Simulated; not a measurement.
# PtGe2, a composed functional: a self-consistent calculation at fixed positions

Program: an electronic-structure code (development build), plane waves with its own PAW datasets. The cell is a known structure type with other elements put in, at an estimated volume. It was generated, and needn't be a real material.

## Input

Lengths are in Å, energies in eV and positions fractional. Keys for the starting density, mixing and convergence are left out.

```yaml
crystal:
  lattice:
    - [0.0, 2.896496, 2.896496]
    - [2.896496, 0.0, 2.896496]
    - [2.896496, 2.896496, 0.0]
  atoms:
    - { symbol: Pt, position: [0.0, 0.0, 0.0] }
    - { symbol: Ge, position: [0.25, 0.25, 0.25] }
    - { symbol: Ge, position: [0.75, 0.75, 0.75] }
kpoints:
  mp_grid: { grid: [5, 5, 5], shift: [0.0, 0.0, 0.0] }
magnetization:
  spin_polarized: false
scf:
  occupations: { method: methfessel_paxton, width: 0.0766 }
  lower_state_search: "off"
hamiltonian:
  pseudopotentials: { kind: paw }
  xc: { exchange: { rpw86: 0.22, pbe: 0.78 }, correlation: lda }
basis:
  ecutwfc: 420
```

## Result

- Free energy: -21306.1338 eV per cell, -7102.0446 eV per atom (its zero depends on the PAW datasets)
- Energy extrapolated to zero smearing: -21306.1327 eV per cell
- Valence electrons: 46
- k-points at the start of the run: 10
- Spin: not polarised

Electrons near each atom are the smooth valence density's integral over a sphere (radii in Å: Pt 1.40, Ge 1.40). The spheres may overlap, only waves up to 11 Å⁻¹ are summed, and the values aren't ionic charges.

| Atom | Electrons |
|---|---|
| Pt 1 | 17.47 |
| Ge 2 | 13.19 |
| Ge 3 | 13.19 |

Long-wave Fourier components of the smooth valence density, as the integral over the cell of the density times exp(-iG·r), in electrons:

| h k l | d, Å | Re | Im |
|---|---|---|---|
| 0 0 1 | 3.345 | 12.0 | 0.00 |
| 0 1 0 | 3.345 | 12.0 | 0.00 |
| 1 0 0 | 3.345 | 12.0 | 0.00 |
| 1 1 1 | 3.345 | 12.0 | 0.00 |
| 0 1 1 | 2.897 | -8.48 | 0.00 |
| 1 0 1 | 2.897 | -8.48 | 0.00 |
| 1 1 0 | 2.897 | -8.48 | 0.00 |
| 0 1 -1 | 2.048 | 21.5 | 0.00 |
| 1 0 -1 | 2.048 | 21.5 | 0.00 |
| 1 1 2 | 2.048 | 21.5 | 0.00 |
| 1 2 1 | 2.048 | 21.5 | 0.00 |
| 1 -1 0 | 2.048 | 21.5 | 0.00 |
| 2 1 1 | 2.048 | 21.5 | 0.00 |
| 0 1 2 | 1.747 | 4.77 | 0.00 |

This state isn't known to be the ground state.
